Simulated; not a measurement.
# Sn2NdNi2, PBE +U: a self-consistent calculation at fixed positions

Program: an electronic-structure code (development build), plane waves with its own PAW datasets. The cell is strained, with displaced atoms. It was generated, and needn't be a real material.

## Input

Lengths are in Å, energies in eV and positions fractional. Keys for the starting density, mixing and convergence are left out.

```yaml
crystal:
  lattice:
    - [0.038102, 4.42259, -0.044383]
    - [4.438732, 0.038102, -0.01451]
    - [2.255061, 2.281259, -4.980792]
  atoms:
    - { symbol: Sn, position: [0.445898, 0.394873, 0.240024] }
    - { symbol: Sn, position: [0.542257, 0.63409, 0.762065] }
    - { symbol: Nd, position: [0.021377, 0.983537, 0.990929], spin: 3.0 }
    - { symbol: Ni, position: [0.688033, 0.188297, 0.542789], spin: 2.0 }
    - { symbol: Ni, position: [0.326307, 0.765483, 0.504372], spin: 2.0 }
kpoints:
  mp_grid: { grid: [5, 5, 4], shift: [0.5, 0.0, 0.0] }
magnetization:
  spin_polarized: true
scf:
  occupations: { method: fermi_dirac }
hamiltonian:
  pseudopotentials: { kind: paw }
  xc: pbe
  hubbard:
    projectors: all-electron-ortho-atomic
    sites:
      - { species: Nd, l: f, u_eff: 3.35 }
      - { species: Ni, l: d, u_eff: 1.08 }
basis:
  ecutwfc: 420
```

## Result

- Free energy: -31055.9225 eV per cell, -6211.1845 eV per atom (its zero depends on the PAW datasets)
- Energy extrapolated to zero smearing: -31055.8682 eV per cell
- Valence electrons: 78
- k-points at the start of the run: 51
- Spin: collinear
- Total spin moment of the cell: about 3.2 μB

Electrons near each atom are the smooth valence density's integral over a sphere (radii in Å: Sn 1.40, Nd 1.40, Ni 1.38). The spheres may overlap, only waves up to 11 Å⁻¹ are summed, and the values aren't ionic charges. The spin moments are the program's own, from other spheres that don't overlap.

| Atom | Electrons | Spin moment, μB |
|---|---|---|
| Sn 1 | 12.66 | 0.00 |
| Sn 2 | 13.15 | 0.00 |
| Nd 3 | 11.50 | 3.05 |
| Ni 4 | 17.93 | 0.00 |
| Ni 5 | 18.18 | 0.00 |

Long-wave Fourier components of the smooth valence density, as its integral over the cell times exp(-iG·r), in electrons:

| h k l | d, Å | Re | Im |
|---|---|---|---|
| 0 0 1 | 4.950 | -20.0 | 5.32 |
| 1 0 1 | 4.068 | 10.8 | -2.74 |
| 0 1 1 | 4.060 | -9.78 | 2.89 |
| 0 1 0 | 4.040 | 1.37 | 3.34 |
| 1 0 0 | 4.007 | -23.4 | -1.33 |
| 1 1 1 | 3.159 | -1.53 | 0.40 |
| 1 -1 0 | 3.106 | -5.26 | 5.54 |
| 1 1 2 | 2.687 | 23.0 | -3.74 |
| 1 0 2 | 2.671 | 14.1 | 1.89 |
| 0 1 2 | 2.656 | 14.5 | 0.24 |
| 1 -1 1 | 2.643 | 24.0 | -10.2 |
| 1 1 0 | 2.641 | 32.3 | 1.44 |
| 0 1 -1 | 2.640 | 5.79 | -3.19 |
| 1 0 -1 | 2.619 | 21.8 | 0.54 |

This state isn't known to be the ground state. An open f shell has many self-consistent states, and a run often ends in a higher one.
